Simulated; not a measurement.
# Sb4Co4Sm2, PBE +U: a self-consistent calculation at fixed positions

Program: an electronic-structure code (development build), plane waves with its own PAW datasets. The cell is a known structure type with other elements put in, at an estimated volume. It was generated, and needn't be a real material.

## Input

Lengths are in Å, energies in eV and positions fractional. Keys for the starting density, mixing and convergence are left out.

```yaml
crystal:
  lattice:
    - [4.42595566, 0.0, 0.0]
    - [-4.42595665, 7.66598798, 0.0]
    - [0.0, 0.0, 7.41856082]
  atoms:
    - { symbol: Sb, position: [0.3333, 0.33335, 0.26] }
    - { symbol: Sb, position: [0.3333, 0.83335, 0.26] }
    - { symbol: Sb, position: [0.6667, 0.16665, 0.74] }
    - { symbol: Sb, position: [0.6667, 0.66665, 0.74] }
    - { symbol: Co, position: [0.3333, 0.33335, 0.62], spin: 3.0 }
    - { symbol: Co, position: [0.3333, 0.83335, 0.62], spin: 3.0 }
    - { symbol: Co, position: [0.6667, 0.16665, 0.38], spin: 3.0 }
    - { symbol: Co, position: [0.6667, 0.66665, 0.38], spin: 3.0 }
    - { symbol: Sm, position: [0.0, 0.0, 0.0], spin: 5.0 }
    - { symbol: Sm, position: [0.0, 0.5, 0.0], spin: 5.0 }
kpoints:
  mp_grid: { grid: [5, 3, 3], shift: [0.0, 0.0, 0.5] }
magnetization:
  spin_polarized: true
scf:
  occupations: { method: fermi_dirac }
hamiltonian:
  pseudopotentials: { kind: paw }
  xc: pbe
  hubbard:
    projectors: all-electron-ortho-atomic
    sites:
      - { species: Co, l: d, u: 3.27, j: 0.76 }
      - { species: Sm, l: f, u: 4.28, j: 0.97 }
basis:
  ecutwfc: 420
```

## Result

- Free energy: -62928.7060 eV per cell, -6292.8706 eV per atom (its zero depends on the PAW datasets)
- Energy extrapolated to zero smearing: -62928.5892 eV per cell
- Valence electrons: 160
- k-points at the start of the run: 23
- Spin: collinear
- Total spin moment of the cell: about 18.8 μB

Electrons near each atom are the smooth valence density's integral over a sphere (radii in Å: Sb 1.40, Co 1.39, Sm 1.40). The spheres may overlap, only waves up to 11 Å⁻¹ are summed, and the values aren't ionic charges. The spin moments are the program's own, from other spheres that don't overlap.

| Atom | Electrons | Spin moment, μB |
|---|---|---|
| Sb 1 | 13.25 | -0.07 |
| Sb 2 | 13.25 | -0.07 |
| Sb 3 | 13.25 | -0.07 |
| Sb 4 | 13.25 | -0.07 |
| Co 5 | 16.23 | 1.87 |
| Co 6 | 16.23 | 1.87 |
| Co 7 | 16.23 | 1.87 |
| Co 8 | 16.23 | 1.87 |
| Sm 9 | 13.69 | 5.57 |
| Sm 10 | 13.69 | 5.57 |

Long-wave Fourier components of the smooth valence density, as its integral over the cell times exp(-iG·r), in electrons:

| h k l | d, Å | Re | Im |
|---|---|---|---|
| 0 0 1 | 7.419 | -22.0 | 0.00 |
| 0 2 0 | 3.833 | -27.9 | 0.00 |
| 1 -2 0 | 3.833 | -28.0 | 0.00 |
| 1 0 0 | 3.833 | -27.9 | 0.00 |
| 0 0 2 | 3.709 | -17.4 | 0.00 |
| 0 2 1 | 3.405 | 42.2 | 0.00 |
| 0 2 -1 | 3.405 | 37.6 | 0.00 |
| 1 -2 1 | 3.405 | 42.2 | 0.00 |
| 1 -2 -1 | 3.405 | 37.7 | 0.00 |
| 1 0 1 | 3.405 | 37.6 | 0.00 |
| 1 0 -1 | 3.405 | 42.2 | 0.00 |
| 0 2 2 | 2.666 | 67.1 | 0.00 |
| 0 2 -2 | 2.666 | -7.36 | 0.00 |
| 1 -2 2 | 2.666 | 67.1 | 0.00 |

This state isn't known to be the ground state. An open f shell has many self-consistent states, and a run often ends in a higher one.
